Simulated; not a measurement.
# Mo4Te8, PBE: a self-consistent calculation at fixed positions

Program: an electronic-structure code (development build), plane waves with its own PAW datasets. The cell is a known structure type with other elements put in, at an estimated volume. It was generated, and needn't be a real material.

## Input

Lengths are in Å, energies in eV and positions fractional. Keys for the starting density, mixing and convergence are left out.

```yaml
crystal:
  lattice:
    - [6.235896, 0.0, 0.0]
    - [0.0, 3.470343, 0.0]
    - [0.0, 0.0, 13.966739]
  atoms:
    - { symbol: Mo, position: [0.5414, 0.0, 0.9851] }
    - { symbol: Mo, position: [0.4586, 0.5, 0.4851] }
    - { symbol: Mo, position: [0.9005, 0.5, 0.0] }
    - { symbol: Mo, position: [0.0995, 0.0, 0.5] }
    - { symbol: Te, position: [0.2941, 0.5, 0.0965] }
    - { symbol: Te, position: [0.7059, 0.0, 0.5965] }
    - { symbol: Te, position: [0.3559, 0.0, 0.3449] }
    - { symbol: Te, position: [0.6441, 0.5, 0.8449] }
    - { symbol: Te, position: [0.8517, 0.5, 0.3893] }
    - { symbol: Te, position: [0.1483, 0.0, 0.8893] }
    - { symbol: Te, position: [0.8002, 0.0, 0.14] }
    - { symbol: Te, position: [0.1998, 0.5, 0.64] }
kpoints:
  mp_grid: { grid: [3, 5, 2], shift: [0.5, 0.0, 0.0] }
magnetization:
  spin_polarized: false
scf:
  occupations: { method: fermi_dirac }
  lower_state_search: "off"
hamiltonian:
  pseudopotentials: { kind: paw }
  xc: pbe
basis:
  ecutwfc: 420
```

## Result

- Free energy: -75666.6090 eV per cell, -6305.5507 eV per atom (its zero depends on the PAW datasets)
- Energy extrapolated to zero smearing: -75666.5436 eV per cell
- Valence electrons: 184
- k-points at the start of the run: 12
- Spin: not polarised

Electrons near each atom are the smooth valence density's integral over a sphere (radii in Å: Mo 1.40, Te 1.40). The spheres may overlap, only waves up to 11 Å⁻¹ are summed, and the values aren't ionic charges.

| Atom | Electrons |
|---|---|
| Mo 1 | 12.76 |
| Mo 2 | 12.76 |
| Mo 3 | 12.76 |
| Mo 4 | 12.76 |
| Te 5 | 14.16 |
| Te 6 | 14.16 |
| Te 7 | 14.22 |
| Te 8 | 14.22 |
| Te 9 | 14.16 |
| Te 10 | 14.16 |
| Te 11 | 14.22 |
| Te 12 | 14.22 |

Long-wave Fourier components of the smooth valence density, as its integral over the cell times exp(-iG·r), in electrons:

| h k l | d, Å | Re | Im |
|---|---|---|---|
| 0 0 2 | 6.983 | 48.3 | 4.45 |
| 1 0 0 | 6.236 | -3.29 | 0.00 |
| 1 0 1 | 5.694 | 0.71 | 9.96 |
| 1 0 -1 | 5.694 | -0.71 | 9.96 |
| 1 0 2 | 4.651 | 1.50 | -4.70 |
| 1 0 -2 | 4.651 | 1.50 | 4.70 |
| 1 0 3 | 3.731 | -0.14 | -5.75 |
| 1 0 -3 | 3.731 | 0.14 | -5.75 |
| 0 0 4 | 3.492 | -36.4 | -6.67 |
| 0 1 1 | 3.368 | 0.37 | -6.29 |
| 0 1 -1 | 3.368 | 0.37 | 6.29 |
| 2 0 0 | 3.118 | -23.4 | 0.00 |
| 1 0 4 | 3.047 | -4.97 | 11.9 |
| 1 0 -4 | 3.047 | -4.97 | -11.9 |

This state isn't known to be the ground state.
